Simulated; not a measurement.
# Cr4Sb8, PBE: a self-consistent calculation at fixed positions

Program: an electronic-structure code (development build), plane waves with its own PAW datasets. The cell is a slab in vacuum. It was generated, and needn't be a real material.

## Input

Lengths are in Å, energies in eV and positions fractional. Keys for the starting density, mixing and convergence are left out.

```yaml
crystal:
  lattice:
    - [3.266256, 0.0, 0.0]
    - [0.116483, -6.060083, 0.0]
    - [0.0, 0.0, 22.488564]
  atoms:
    - { symbol: Cr, position: [0.972382, 0.000384, 0.218081] }
    - { symbol: Cr, position: [0.968789, 0.003508, 0.527776] }
    - { symbol: Cr, position: [0.430353, 0.465673, 0.07098] }
    - { symbol: Cr, position: [0.504878, 0.50807, 0.373467] }
    - { symbol: Sb, position: [0.918968, 0.225199, 0.025879] }
    - { symbol: Sb, position: [0.019873, 0.189571, 0.336596] }
    - { symbol: Sb, position: [0.990234, 0.84631, 0.120026] }
    - { symbol: Sb, position: [0.984384, 0.823647, 0.424737] }
    - { symbol: Sb, position: [0.530621, 0.646277, 0.265305] }
    - { symbol: Sb, position: [0.529394, 0.682483, 0.569298] }
    - { symbol: Sb, position: [0.587269, 0.318355, 0.176736] }
    - { symbol: Sb, position: [0.385955, 0.336003, 0.487723] }
kpoints:
  mp_grid: { grid: [6, 3, 1], shift: [0.0, 0.5, 0.0] }
magnetization:
  spin_polarized: false
scf:
  occupations: { method: fermi_dirac }
  lower_state_search: "off"
hamiltonian:
  pseudopotentials: { kind: paw }
  xc: pbe
basis:
  ecutwfc: 420
```

## Result

- Free energy: -65379.9700 eV per cell, -5448.3308 eV per atom (its zero depends on the PAW datasets)
- Energy extrapolated to zero smearing: -65379.6570 eV per cell
- Valence electrons: 176
- k-points at the start of the run: 10
- Spin: not polarised

Electrons near each atom are the smooth valence density's integral over a sphere (radii in Å: Cr 1.40, Sb 1.40). The spheres may overlap, only waves up to 11 Å⁻¹ are summed, and the values aren't ionic charges.

| Atom | Electrons |
|---|---|
| Cr 1 | 13.41 |
| Cr 2 | 13.27 |
| Cr 3 | 13.45 |
| Cr 4 | 13.35 |
| Sb 5 | 13.28 |
| Sb 6 | 13.12 |
| Sb 7 | 13.12 |
| Sb 8 | 13.14 |
| Sb 9 | 13.14 |
| Sb 10 | 13.11 |
| Sb 11 | 13.24 |
| Sb 12 | 13.13 |

Long-wave Fourier components of the smooth valence density, as the integral over the cell of the density times exp(-iG·r), in electrons:

| h k l | d, Å | Re | Im |
|---|---|---|---|
| 0 0 1 | 22.489 | -26.6 | -82.0 |
| 0 0 2 | 11.244 | 25.3 | -18.9 |
| 0 0 3 | 7.496 | -17.5 | -9.89 |
| 0 1 0 | 6.060 | -4.92 | -5.70 |
| 0 1 1 | 5.851 | -9.11 | -14.4 |
| 0 1 -1 | 5.851 | 3.99 | -20.1 |
| 0 0 4 | 5.622 | 7.63 | -20.3 |
| 0 1 2 | 5.335 | 1.42 | -12.4 |
| 0 1 -2 | 5.335 | -6.79 | -1.79 |
| 0 1 3 | 4.713 | -27.0 | 3.44 |
| 0 1 -3 | 4.713 | -7.25 | -20.9 |
| 0 0 5 | 4.498 | 4.10 | 5.51 |
| 0 1 4 | 4.122 | 11.6 | -2.74 |
| 0 1 -4 | 4.122 | 11.6 | -27.4 |

This state isn't known to be the ground state. Spin polarisation was switched off, and a magnetic state may lie much lower.
